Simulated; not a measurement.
# CoF6Bi2, a composed functional: a self-consistent calculation at fixed positions

Program: an electronic-structure code (development build), plane waves with its own PAW datasets. The cell is a known structure type with other elements put in, at an estimated volume. It was generated, and needn't be a real material.

## Input

Lengths are in Å, energies in eV and positions fractional. Keys for the starting density, mixing and convergence are left out.

```yaml
crystal:
  lattice:
    - [2.98426983, 5.16890151, 0.0]
    - [-2.98426983, 5.16890151, 0.0]
    - [0.0, 0.0, 4.68909752]
  atoms:
    - { symbol: Co, position: [0.0, 0.0, 0.0] }
    - { symbol: F, position: [0.136, 0.728, 0.2] }
    - { symbol: F, position: [0.136, 0.136, 0.2] }
    - { symbol: F, position: [0.728, 0.136, 0.2] }
    - { symbol: F, position: [0.864, 0.272, 0.8] }
    - { symbol: F, position: [0.272, 0.864, 0.8] }
    - { symbol: F, position: [0.864, 0.864, 0.8] }
    - { symbol: Bi, position: [0.33333, 0.33334, 0.69] }
    - { symbol: Bi, position: [0.66667, 0.66666, 0.31] }
kpoints:
  mp_grid: { grid: [4, 4, 4], shift: [0.0, 0.0, 0.5] }
magnetization:
  spin_polarized: false
scf:
  occupations: { method: cold, width: 0.1066 }
  lower_state_search: "off"
hamiltonian:
  pseudopotentials: { kind: paw }
  xc: { exchange: { rpw86: 0.21, slater: 0.79 }, correlation: pbe }
basis:
  ecutwfc: 420
```

## Result

- Free energy: -33981.4571 eV per cell, -3775.7175 eV per atom (its zero depends on the PAW datasets)
- Energy extrapolated to zero smearing: -33981.4524 eV per cell
- Valence electrons: 89
- k-points at the start of the run: 10
- Spin: not polarised

Electrons near each atom are the smooth valence density's integral over a sphere (radii in Å: Co 1.39, F 0.96, Bi 1.40). The spheres may overlap, only waves up to 11 Å⁻¹ are summed, and the values aren't ionic charges.

| Atom | Electrons |
|---|---|
| Co 1 | 21.11 |
| F 2 | 6.71 |
| F 3 | 6.71 |
| F 4 | 6.71 |
| F 5 | 6.71 |
| F 6 | 6.71 |
| F 7 | 6.71 |
| Bi 8 | 12.40 |
| Bi 9 | 12.40 |

Long-wave Fourier components of the smooth valence density, as its integral over the cell times exp(-iG·r), in electrons:

| h k l | d, Å | Re | Im |
|---|---|---|---|
| 0 1 0 | 5.169 | 18.6 | 0.00 |
| 1 0 0 | 5.169 | 18.6 | 0.00 |
| 1 1 0 | 5.169 | 18.6 | 0.00 |
| 0 0 1 | 4.689 | 18.2 | 0.00 |
| 0 1 1 | 3.473 | 29.2 | 0.00 |
| 0 1 -1 | 3.473 | 12.0 | 0.00 |
| 1 0 1 | 3.473 | 29.2 | 0.00 |
| 1 0 -1 | 3.473 | 12.0 | 0.00 |
| 1 1 1 | 3.473 | 12.0 | 0.00 |
| 1 1 -1 | 3.473 | 29.2 | 0.00 |
| 1 2 0 | 2.984 | 20.4 | 0.00 |
| 2 1 0 | 2.984 | 20.4 | 0.00 |
| 1 -1 0 | 2.984 | 20.4 | 0.00 |
| 0 2 0 | 2.584 | -7.36 | 0.00 |

This state isn't known to be the ground state.
